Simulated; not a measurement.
# Nb3Ge6, a composed functional: a self-consistent calculation at fixed positions

Program: an electronic-structure code (development build), plane waves with its own PAW datasets. The cell matches entry 4124629 of the Crystallography Open Database, at 1.022 times its volume per atom.

## Input

Lengths are in Å, energies in eV and positions fractional. Keys for the starting density, mixing and convergence are left out.

```yaml
crystal:
  lattice:
    - [5.00290831, 0.0, 0.0]
    - [-2.50145416, 4.33264352, 0.0]
    - [0.0, 0.0, 6.83139776]
  atoms:
    - { symbol: Nb, position: [0.5, 0.0, 0.5] }
    - { symbol: Nb, position: [0.5, 0.5, 0.83333] }
    - { symbol: Nb, position: [0.0, 0.5, 0.16667] }
    - { symbol: Ge, position: [0.16667, 0.33334, 0.5] }
    - { symbol: Ge, position: [0.83333, 0.16667, 0.83333] }
    - { symbol: Ge, position: [0.66666, 0.83333, 0.16667] }
    - { symbol: Ge, position: [0.83333, 0.66666, 0.5] }
    - { symbol: Ge, position: [0.16667, 0.83333, 0.83333] }
    - { symbol: Ge, position: [0.33334, 0.16667, 0.16667] }
kpoints:
  mp_grid: { grid: [4, 4, 3], shift: [0.0, 0.0, 0.5] }
magnetization:
  spin_polarized: false
scf:
  occupations: { method: cold, width: 0.0119 }
  lower_state_search: "off"
hamiltonian:
  pseudopotentials: { kind: paw }
  xc: { exchange: rpw86, correlation: lyp }
basis:
  ecutwfc: 420
```

## Result

- Free energy: -39729.0287 eV per cell, -4414.3365 eV per atom (its zero depends on the PAW datasets)
- Energy extrapolated to zero smearing: -39729.0285 eV per cell
- Valence electrons: 123
- k-points at the start of the run: 8
- Spin: not polarised

Electrons near each atom are the smooth valence density's integral over a sphere (radii in Å: Nb 1.40, Ge 1.40). The spheres may overlap, only waves up to 11 Å⁻¹ are summed, and the values aren't ionic charges.

| Atom | Electrons |
|---|---|
| Nb 1 | 11.35 |
| Nb 2 | 11.35 |
| Nb 3 | 11.35 |
| Ge 4 | 13.14 |
| Ge 5 | 13.14 |
| Ge 6 | 13.14 |
| Ge 7 | 13.14 |
| Ge 8 | 13.14 |
| Ge 9 | 13.14 |

Long-wave Fourier components of the smooth valence density, as its integral over the cell times exp(-iG·r), in electrons:

| h k l | d, Å | Re | Im |
|---|---|---|---|
| 1 0 0 | 4.333 | 2.18 | 0.00 |
| 1 -1 0 | 4.333 | 2.18 | 0.00 |
| 0 1 0 | 4.333 | 2.18 | 0.00 |
| 1 0 1 | 3.659 | -2.46 | 4.27 |
| 1 0 -1 | 3.659 | -2.46 | -4.27 |
| 1 -1 1 | 3.659 | -2.46 | -4.27 |
| 1 -1 -1 | 3.659 | -2.46 | 4.27 |
| 0 1 1 | 3.659 | 4.93 | 0.00 |
| 0 1 -1 | 3.659 | 4.93 | 0.00 |
| 0 1 2 | 2.682 | -6.33 | 0.00 |
| 0 1 -2 | 2.682 | -6.33 | 0.00 |
| 1 0 2 | 2.682 | 3.16 | 5.48 |
| 1 0 -2 | 2.682 | 3.16 | -5.48 |
| 1 -1 2 | 2.682 | 3.16 | -5.48 |

This state isn't known to be the ground state.
